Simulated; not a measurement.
# SiNbRh, a composed functional: a self-consistent calculation at fixed positions

Program: an electronic-structure code (development build), plane waves with its own PAW datasets. The cell is a known structure type with other elements put in, at an estimated volume. It was generated, and needn't be a real material.

## Input

Lengths are in Å, energies in eV and positions fractional. Keys for the starting density, mixing and convergence are left out.

```yaml
crystal:
  lattice:
    - [0.0, 2.836711, 2.836711]
    - [2.836711, 0.0, 2.836711]
    - [2.836711, 2.836711, 0.0]
  atoms:
    - { symbol: Si, position: [0.25, 0.25, 0.25] }
    - { symbol: Nb, position: [0.0, 0.0, 0.0] }
    - { symbol: Rh, position: [0.5, 0.5, 0.5] }
kpoints:
  mp_grid: { grid: [6, 6, 6], shift: [0.0, 0.0, 0.0] }
magnetization:
  spin_polarized: false
scf:
  occupations: { method: gaussian, width: 0.0192 }
  lower_state_search: "off"
hamiltonian:
  pseudopotentials: { kind: paw }
  xc: { exchange: r2scan, correlation: pbe }
basis:
  ecutwfc: 500
```

## Result

- Free energy: -11617.3082 eV per cell, -3872.4361 eV per atom (its zero depends on the PAW datasets)
- Energy extrapolated to zero smearing: -11617.3080 eV per cell
- Valence electrons: 34
- k-points at the start of the run: 16
- Spin: not polarised

Electrons near each atom are the smooth valence density's integral over a sphere (radii in Å: Si 1.40, Nb 1.40, Rh 1.40). The spheres may overlap, only waves up to 11 Å⁻¹ are summed, and the values aren't ionic charges.

| Atom | Electrons |
|---|---|
| Si 1 | 4.41 |
| Nb 2 | 11.58 |
| Rh 3 | 16.64 |

Long-wave Fourier components of the smooth valence density, as the integral over the cell of the density times exp(-iG·r), in electrons:

| h k l | d, Å | Re | Im |
|---|---|---|---|
| 0 0 1 | 3.276 | -4.09 | -1.41 |
| 0 1 0 | 3.276 | -4.09 | -1.41 |
| 1 0 0 | 3.276 | -4.09 | -1.41 |
| 1 1 1 | 3.276 | -4.09 | 1.41 |
| 0 1 1 | 2.837 | 15.6 | 0.00 |
| 1 0 1 | 2.837 | 15.6 | 0.00 |
| 1 1 0 | 2.837 | 15.6 | 0.00 |
| 0 1 -1 | 2.006 | 10.4 | 0.00 |
| 1 0 -1 | 2.006 | 10.4 | 0.00 |
| 1 1 2 | 2.006 | 10.4 | 0.00 |
| 1 2 1 | 2.006 | 10.4 | 0.00 |
| 1 -1 0 | 2.006 | 10.4 | 0.00 |
| 2 1 1 | 2.006 | 10.4 | 0.00 |
| 1 1 -1 | 1.711 | -2.38 | 0.25 |

This state isn't known to be the ground state.
